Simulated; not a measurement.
# Sr2F2O2, PBE: a self-consistent calculation at fixed positions

Program: an electronic-structure code (development build), plane waves with its own PAW datasets. The cell is a known structure type with other elements put in, then strained and with its atoms displaced. It was generated, and needn't be a real material.

## Input

Lengths are in Å, energies in eV and positions fractional. Keys for the starting density, mixing and convergence are left out.

```yaml
crystal:
  lattice:
    - [3.662936, -0.013157, -0.017524]
    - [-0.013157, 3.685094, -0.010103]
    - [-0.033639, -0.019394, 6.954591]
  atoms:
    - { symbol: Sr, position: [0.004508, 0.501423, 0.176355] }
    - { symbol: Sr, position: [0.516535, 0.989578, 0.831723] }
    - { symbol: F, position: [0.991557, 0.473436, 0.584827] }
    - { symbol: F, position: [0.52759, 0.037886, 0.397647] }
    - { symbol: O, position: [0.997055, 0.047533, 0.993964] }
    - { symbol: O, position: [0.503392, 0.506517, 0.991089] }
kpoints:
  mp_grid: { grid: [5, 5, 3], shift: [0.5, 0.5, 0.5] }
magnetization:
  spin_polarized: false
scf:
  occupations: { method: fermi_dirac }
  lower_state_search: "off"
hamiltonian:
  pseudopotentials: { kind: paw }
  xc: pbe
basis:
  ecutwfc: 420
```

## Result

- Free energy: -9840.4449 eV per cell, -1640.0741 eV per atom (its zero depends on the PAW datasets)
- Energy extrapolated to zero smearing: -9840.2989 eV per cell
- Valence electrons: 46
- k-points at the start of the run: 38
- Spin: not polarised

Electrons near each atom are the smooth valence density's integral over a sphere (radii in Å: Sr 1.40, F 0.96, O 0.95). The spheres may overlap, only waves up to 11 Å⁻¹ are summed, and the values aren't ionic charges.

| Atom | Electrons |
|---|---|
| Sr 1 | 8.41 |
| Sr 2 | 8.56 |
| F 3 | 6.54 |
| F 4 | 6.55 |
| O 5 | 5.67 |
| O 6 | 5.66 |

Long-wave Fourier components of the smooth valence density, as its integral over the cell times exp(-iG·r), in electrons:

| h k l | d, Å | Re | Im |
|---|---|---|---|
| 0 0 1 | 6.954 | 8.00 | -0.26 |
| 0 1 0 | 3.685 | -0.30 | -3.26 |
| 1 0 0 | 3.663 | 0.09 | 1.99 |
| 0 0 2 | 3.477 | 8.16 | 1.75 |
| 0 1 -1 | 3.264 | 0.95 | -1.95 |
| 1 0 -1 | 3.254 | -0.46 | 2.24 |
| 0 1 1 | 3.249 | -0.09 | 3.69 |
| 1 0 1 | 3.228 | -0.78 | -3.51 |
| 1 -1 0 | 2.607 | -9.83 | 2.31 |
| 1 1 0 | 2.588 | -9.27 | -0.16 |
| 0 1 -2 | 2.536 | -1.15 | -16.7 |
| 1 0 -2 | 2.534 | 1.73 | 15.6 |
| 0 1 2 | 2.522 | -0.56 | 13.0 |
| 1 0 2 | 2.510 | -0.28 | -14.7 |

This state isn't known to be the ground state.
